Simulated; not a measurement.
# Pb4Te2O10, a composed functional: a self-consistent calculation at fixed positions

Program: an electronic-structure code (development build), plane waves with its own PAW datasets. The cell matches entry 9015570 of the Crystallography Open Database, at 0.990 times its volume per atom.

## Input

Lengths are in Å, energies in eV and positions fractional. Keys for the starting density, mixing and convergence are left out.

```yaml
crystal:
  lattice:
    - [0.0, 5.694637, 0.0]
    - [3.628704, -2.847319, 5.42893]
    - [3.880798, 2.847319, -5.42893]
  atoms:
    - { symbol: Pb, position: [0.34399, 0.68034, 0.00216] }
    - { symbol: Pb, position: [0.66581, 0.81966, 0.49784] }
    - { symbol: Pb, position: [0.65601, 0.31966, 0.99784] }
    - { symbol: Pb, position: [0.33419, 0.18034, 0.50216] }
    - { symbol: Te, position: [0.0, 0.0, 0.0] }
    - { symbol: Te, position: [0.0, 0.5, 0.5] }
    - { symbol: O, position: [0.239, 0.0143, 0.1309] }
    - { symbol: O, position: [0.3556, 0.4857, 0.3691] }
    - { symbol: O, position: [0.761, 0.9857, 0.8691] }
    - { symbol: O, position: [0.6444, 0.5143, 0.6309] }
    - { symbol: O, position: [0.7227, 0.8026, 0.128] }
    - { symbol: O, position: [0.0481, 0.6974, 0.372] }
    - { symbol: O, position: [0.2773, 0.1974, 0.872] }
    - { symbol: O, position: [0.9519, 0.3026, 0.628] }
    - { symbol: O, position: [0.1256, 0.75, 0.75] }
    - { symbol: O, position: [0.8744, 0.25, 0.25] }
kpoints:
  mp_grid: { grid: [4, 3, 3], shift: [0.0, 0.0, 0.0] }
magnetization:
  spin_polarized: false
scf:
  occupations: { method: fermi_dirac }
  lower_state_search: "off"
hamiltonian:
  pseudopotentials: { kind: paw }
  xc: { exchange: r2scan, correlation: pbe }
basis:
  ecutwfc: 500
```

## Result

- Free energy: -67346.2289 eV per cell, -4209.1393 eV per atom (its zero depends on the PAW datasets)
- Energy extrapolated to zero smearing: -67346.2289 eV per cell
- Valence electrons: 148
- k-points at the start of the run: 19
- Spin: not polarised

Electrons near each atom are the smooth valence density's integral over a sphere (radii in Å: Pb 1.40, Te 1.40, O 0.95). The spheres may overlap, only waves up to 11 Å⁻¹ are summed, and the values aren't ionic charges.

| Atom | Electrons |
|---|---|
| Pb 1 | 11.83 |
| Pb 2 | 11.83 |
| Pb 3 | 11.83 |
| Pb 4 | 11.83 |
| Te 5 | 15.26 |
| Te 6 | 15.26 |
| O 7 | 5.79 |
| O 8 | 5.79 |
| O 9 | 5.79 |
| O 10 | 5.79 |
| O 11 | 5.78 |
| O 12 | 5.78 |
| O 13 | 5.78 |
| O 14 | 5.78 |
| O 15 | 5.80 |
| O 16 | 5.80 |

Long-wave Fourier components of the smooth valence density, as the integral over the cell of the density times exp(-iG·r), in electrons:

| h k l | d, Å | Re | Im |
|---|---|---|---|
| 0 1 -1 | 5.429 | 23.9 | 0.00 |
| 1 0 0 | 5.043 | 12.6 | 0.00 |
| 1 -1 1 | 5.043 | 12.6 | 0.00 |
| 1 0 1 | 4.537 | -5.52 | 0.00 |
| 1 -1 0 | 4.537 | 5.52 | 0.00 |
| 0 1 1 | 3.754 | 26.9 | 0.00 |
| 1 0 -1 | 3.506 | -2.85 | 0.00 |
| 1 -1 2 | 3.506 | 2.85 | 0.00 |
| 1 1 0 | 3.458 | 1.92 | 0.00 |
| 1 -2 1 | 3.458 | -1.92 | 0.00 |
| 0 0 2 | 3.122 | 38.5 | 0.00 |
| 0 2 0 | 3.055 | -6.33 | 0.00 |
| 1 1 -1 | 3.055 | 38.7 | 0.00 |
| 1 -2 2 | 3.055 | 38.7 | 0.00 |

This state isn't known to be the ground state.
